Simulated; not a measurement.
# H2Mo4S4, a composed functional: a self-consistent calculation at fixed positions

Program: an electronic-structure code (development build), plane waves with its own PAW datasets. The cell is a known structure type with other elements put in, then strained and with its atoms displaced. It was generated, and needn't be a real material.

## Input

Lengths are in Å, energies in eV and positions fractional. Keys for the starting density, mixing and convergence are left out.

```yaml
crystal:
  lattice:
    - [-0.041361, 5.488356, 0.012024]
    - [5.82053, -0.041361, -0.033195]
    - [2.9228, 2.711467, -5.587535]
  atoms:
    - { symbol: H, position: [0.385629, 0.640708, 0.72197] }
    - { symbol: H, position: [0.609996, 0.332467, 0.248186] }
    - { symbol: Mo, position: [0.008959, 0.508228, 0.486186] }
    - { symbol: Mo, position: [0.503242, 0.973717, 0.019767] }
    - { symbol: Mo, position: [0.987689, 0.977174, 0.518014] }
    - { symbol: Mo, position: [0.023778, 0.995762, 0.970172] }
    - { symbol: S, position: [0.145366, 0.394157, 0.22507] }
    - { symbol: S, position: [0.374722, 0.140538, 0.754802] }
    - { symbol: S, position: [0.868415, 0.626247, 0.77211] }
    - { symbol: S, position: [0.613672, 0.856056, 0.258624] }
kpoints:
  mp_grid: { grid: [4, 4, 3], shift: [0.5, 0.5, 0.0] }
magnetization:
  spin_polarized: false
scf:
  occupations: { method: methfessel_paxton, width: 0.1367 }
  lower_state_search: "off"
hamiltonian:
  pseudopotentials: { kind: paw }
  xc: { exchange: pbe, correlation: lda }
basis:
  ecutwfc: 420
```

## Result

- Free energy: -23699.8889 eV per cell, -2369.9889 eV per atom (its zero depends on the PAW datasets)
- Energy extrapolated to zero smearing: -23699.8863 eV per cell
- Valence electrons: 82
- k-points at the start of the run: 24
- Spin: not polarised

Electrons near each atom are the smooth valence density's integral over a sphere (radii in Å: H 0.66, Mo 1.40, S 1.32). The spheres may overlap, only waves up to 11 Å⁻¹ are summed, and the values aren't ionic charges.

| Atom | Electrons |
|---|---|
| H 1 | 0.52 |
| H 2 | 0.52 |
| Mo 3 | 12.93 |
| Mo 4 | 13.63 |
| Mo 5 | 13.14 |
| Mo 6 | 13.54 |
| S 7 | 5.78 |
| S 8 | 6.73 |
| S 9 | 6.14 |
| S 10 | 6.47 |

Long-wave Fourier components of the smooth valence density, as its integral over the cell times exp(-iG·r), in electrons:

| h k l | d, Å | Re | Im |
|---|---|---|---|
| 0 0 1 | 5.577 | 1.02 | 1.03 |
| 0 1 1 | 5.184 | 20.9 | 2.83 |
| 0 1 0 | 5.135 | 20.1 | 4.72 |
| 1 0 0 | 4.932 | 19.7 | -1.72 |
| 1 0 1 | 4.916 | -20.3 | 2.39 |
| 1 -1 0 | 4.022 | 0.59 | -0.49 |
| 1 1 1 | 3.964 | -0.68 | -0.78 |
| 1 -1 -1 | 3.280 | -11.0 | -4.50 |
| 1 -1 1 | 3.245 | 10.8 | 5.05 |
| 1 1 2 | 3.238 | 10.0 | 1.23 |
| 1 1 0 | 3.224 | -10.3 | 0.99 |
| 0 1 2 | 3.150 | 16.1 | 1.17 |
| 0 1 -1 | 3.117 | 15.9 | -2.80 |
| 1 0 -1 | 3.084 | -16.1 | -4.42 |

This state isn't known to be the ground state.
